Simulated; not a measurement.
# ZnWO6Sr2, PBE: a self-consistent calculation at fixed positions

Program: an electronic-structure code (development build), plane waves with its own PAW datasets. The cell is a slab in vacuum. It was generated, and needn't be a real material.

## Input

Lengths are in Å, energies in eV and positions fractional. Keys for the starting density, mixing and convergence are left out.

```yaml
crystal:
  lattice:
    - [5.342829, 0.0, 0.0]
    - [2.848927, -4.831888, 0.0]
    - [0.0, 0.0, 13.747491]
  atoms:
    - { symbol: Zn, position: [0.623584, 0.650836, 0.120748] }
    - { symbol: W, position: [0.278431, 0.299311, 0.286206] }
    - { symbol: O, position: [0.356888, 0.747039, 0.050997] }
    - { symbol: O, position: [0.73392, 0.361337, 0.0485] }
    - { symbol: O, position: [0.887925, 0.508576, 0.194297] }
    - { symbol: O, position: [0.440201, 0.985376, 0.188078] }
    - { symbol: O, position: [0.467951, 0.492496, 0.20033] }
    - { symbol: O, position: [0.777573, 0.80284, 0.051044] }
    - { symbol: Sr, position: [0.286846, 0.284896, 0.035695] }
    - { symbol: Sr, position: [0.934115, 0.98838, 0.201515] }
kpoints:
  mp_grid: { grid: [4, 4, 1], shift: [0.0, 0.0, 0.0] }
magnetization:
  spin_polarized: false
scf:
  occupations: { method: fermi_dirac }
  lower_state_search: "off"
hamiltonian:
  pseudopotentials: { kind: paw }
  xc: pbe
basis:
  ecutwfc: 420
```

## Result

- Free energy: -24184.8172 eV per cell, -2418.4817 eV per atom (its zero depends on the PAW datasets)
- Energy extrapolated to zero smearing: -24184.6372 eV per cell
- Valence electrons: 82
- k-points at the start of the run: 10
- Spin: not polarised

Electrons near each atom are the smooth valence density's integral over a sphere (radii in Å: Zn 1.40, W 1.40, O 0.95, Sr 1.40). The spheres may overlap, only waves up to 11 Å⁻¹ are summed, and the values aren't ionic charges.

| Atom | Electrons |
|---|---|
| Zn 1 | 15.81 |
| W 2 | 12.10 |
| O 3 | 5.69 |
| O 4 | 5.58 |
| O 5 | 5.77 |
| O 6 | 5.67 |
| O 7 | 5.58 |
| O 8 | 5.60 |
| Sr 9 | 8.00 |
| Sr 10 | 8.06 |

Long-wave Fourier components of the smooth valence density, as its integral over the cell times exp(-iG·r), in electrons:

| h k l | d, Å | Re | Im |
|---|---|---|---|
| 0 0 1 | 13.748 | 40.7 | -54.6 |
| 0 0 2 | 6.874 | -8.52 | -35.3 |
| 0 1 0 | 4.832 | -10.8 | -1.05 |
| 1 1 0 | 4.748 | -10.6 | -6.88 |
| 1 0 0 | 4.602 | -13.4 | 0.21 |
| 0 0 3 | 4.582 | -4.49 | -4.90 |
| 0 1 1 | 4.559 | -8.48 | 14.7 |
| 0 1 -1 | 4.559 | -3.54 | 1.49 |
| 1 1 1 | 4.488 | -4.48 | -1.63 |
| 1 1 -1 | 4.488 | 2.58 | -17.1 |
| 1 0 1 | 4.364 | -10.3 | 15.8 |
| 1 0 -1 | 4.364 | -7.65 | 0.27 |
| 0 1 2 | 3.953 | 12.3 | 12.1 |
| 0 1 -2 | 3.953 | -14.0 | 2.20 |

This state isn't known to be the ground state.
